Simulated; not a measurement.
# Ba2Sc2F8, r2SCAN: a self-consistent calculation at fixed positions

Program: an electronic-structure code (development build), plane waves with its own PAW datasets. The cell is a slab in vacuum. It was generated, and needn't be a real material.

## Input

Lengths are in Å, energies in eV and positions fractional. Keys for the starting density, mixing and convergence are left out.

```yaml
crystal:
  lattice:
    - [7.833577, 0.0, 0.0]
    - [1.240263, 7.357336, 0.0]
    - [0.0, 0.0, 19.87771558]
  atoms:
    - { symbol: Ba, position: [0.32444, 0.648912, 0.45945201] }
    - { symbol: Ba, position: [0.720503, 0.061715, 0.42933768] }
    - { symbol: Sc, position: [0.218918, 0.109796, 0.4860383] }
    - { symbol: Sc, position: [0.839024, 0.523409, 0.42761453] }
    - { symbol: F, position: [0.450206, 0.961925, 0.49494713] }
    - { symbol: F, position: [0.640838, 0.408227, 0.47668565] }
    - { symbol: F, position: [0.329771, 0.304504, 0.42785194] }
    - { symbol: F, position: [0.761839, 0.06402, 0.56067634] }
    - { symbol: F, position: [0.151547, 0.924822, 0.54834516] }
    - { symbol: F, position: [0.978334, 0.274848, 0.46696949] }
    - { symbol: F, position: [0.243737, 0.290285, 0.57238547] }
    - { symbol: F, position: [0.892931, 0.672046, 0.51262178] }
kpoints:
  mp_grid: { grid: [3, 3, 1], shift: [0.0, 0.5, 0.0] }
magnetization:
  spin_polarized: false
scf:
  occupations: { method: fermi_dirac, width: 0.0979 }
  lower_state_search: "off"
hamiltonian:
  pseudopotentials: { kind: paw }
  xc: r2scan
efield:
  axis: 3
  dipole_correction: true
basis:
  ecutwfc: 500
```

## Result

- Free energy: -22700.3064 eV per cell, -1891.6922 eV per atom (its zero depends on the PAW datasets)
- Energy extrapolated to zero smearing: -22700.2386 eV per cell
- Valence electrons: 98
- k-points at the start of the run: 5
- Spin: not polarised

Electrons near each atom are the smooth valence density's integral over a sphere (radii in Å: Ba 1.40, Sc 1.40, F 0.96). The spheres may overlap, only waves up to 11 Å⁻¹ are summed, and the values aren't ionic charges.

| Atom | Electrons |
|---|---|
| Ba 1 | 7.26 |
| Ba 2 | 7.29 |
| Sc 3 | 9.77 |
| Sc 4 | 9.33 |
| F 5 | 6.74 |
| F 6 | 6.68 |
| F 7 | 6.72 |
| F 8 | 6.59 |
| F 9 | 6.68 |
| F 10 | 6.73 |
| F 11 | 6.61 |
| F 12 | 6.61 |

Long-wave Fourier components of the smooth valence density, as its integral over the cell times exp(-iG·r), in electrons:

| h k l | d, Å | Re | Im |
|---|---|---|---|
| 0 0 1 | 19.878 | -91.7 | -9.21 |
| 0 0 2 | 9.939 | 74.9 | 15.5 |
| 1 0 0 | 7.725 | 4.72 | -3.45 |
| 0 1 0 | 7.357 | 5.60 | -16.8 |
| 1 0 1 | 7.200 | -0.06 | 5.77 |
| 1 0 -1 | 7.200 | -8.72 | 1.87 |
| 0 1 1 | 6.900 | -7.27 | 22.1 |
| 0 1 -1 | 6.900 | -4.22 | 8.56 |
| 0 0 3 | 6.626 | -52.4 | -17.8 |
| 1 0 2 | 6.099 | -3.55 | -8.31 |
| 1 0 -2 | 6.099 | 10.6 | -0.83 |
| 0 1 2 | 5.913 | 9.31 | -23.4 |
| 0 1 -2 | 5.913 | 2.77 | 1.10 |
| 1 1 0 | 5.834 | -9.62 | -6.49 |

This state isn't known to be the ground state.
